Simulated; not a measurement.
# Ba2WNiO5, r2SCAN: a self-consistent calculation at fixed positions

Program: an electronic-structure code (development build), plane waves with its own PAW datasets. The cell is a crystal's, with a point defect. It was generated, and needn't be a real material.

## Input

Lengths are in Å, energies in eV and positions fractional. Keys for the starting density, mixing and convergence are left out.

```yaml
crystal:
  lattice:
    - [0.002766, 4.135637, 4.00873]
    - [4.111238, 0.091216, 3.92028]
    - [4.16225, 4.098199, 0.040204]
  atoms:
    - { symbol: Ba, position: [0.265039, 0.254595, 0.221226] }
    - { symbol: Ba, position: [0.742178, 0.755577, 0.730882] }
    - { symbol: W, position: [0.004767, 0.994381, 0.984149] }
    - { symbol: Ni, position: [0.515825, 0.494602, 0.503685] }
    - { symbol: O, position: [0.747121, 0.223336, 0.26834] }
    - { symbol: O, position: [0.232166, 0.751901, 0.762321] }
    - { symbol: O, position: [0.718026, 0.251271, 0.767665] }
    - { symbol: O, position: [0.224337, 0.296368, 0.738248] }
    - { symbol: O, position: [0.770577, 0.762059, 0.252764] }
kpoints:
  mp_grid: { grid: [4, 4, 4], shift: [0.5, 0.5, 0.5] }
magnetization:
  spin_polarized: false
scf:
  occupations: { method: fermi_dirac }
  lower_state_search: "off"
hamiltonian:
  pseudopotentials: { kind: paw }
  xc: r2scan
total_charge: -1
basis:
  ecutwfc: 500
```

## Result

- Free energy: -31007.5000 eV per cell, -3445.2778 eV per atom (its zero depends on the PAW datasets)
- Energy extrapolated to zero smearing: -31007.3963 eV per cell
- Valence electrons: 83
- k-points at the start of the run: 32
- Spin: not polarised

Electrons near each atom are the smooth valence density's integral over a sphere (radii in Å: Ba 1.40, W 1.40, Ni 1.38, O 0.95). The spheres may overlap, only waves up to 11 Å⁻¹ are summed, and the values aren't ionic charges.

| Atom | Electrons |
|---|---|
| Ba 1 | 7.47 |
| Ba 2 | 7.47 |
| W 3 | 13.03 |
| Ni 4 | 17.96 |
| O 5 | 5.71 |
| O 6 | 5.77 |
| O 7 | 5.76 |
| O 8 | 5.72 |
| O 9 | 5.82 |

Long-wave Fourier components of the smooth valence density, as its integral over the cell times exp(-iG·r), in electrons:

| h k l | d, Å | Re | Im |
|---|---|---|---|
| 1 1 1 | 4.726 | -4.33 | 7.59 |
| 1 0 0 | 4.723 | -5.34 | 6.58 |
| 0 0 1 | 4.661 | -5.29 | 6.69 |
| 0 1 0 | 4.585 | -5.74 | -5.26 |
| 0 1 1 | 4.135 | 19.1 | -1.90 |
| 1 0 1 | 4.069 | 29.3 | -2.94 |
| 1 1 0 | 3.943 | 19.3 | 3.79 |
| 1 1 2 | 2.920 | 21.8 | 1.11 |
| 1 -1 0 | 2.881 | 21.5 | -1.27 |
| 2 1 1 | 2.878 | 22.1 | -0.70 |
| 1 0 -1 | 2.871 | 13.2 | -2.99 |
| 1 2 1 | 2.836 | 13.7 | 2.63 |
| 0 1 -1 | 2.787 | 21.3 | 2.13 |
| 0 1 2 | 2.489 | -6.38 | 5.19 |

This state isn't known to be the ground state.
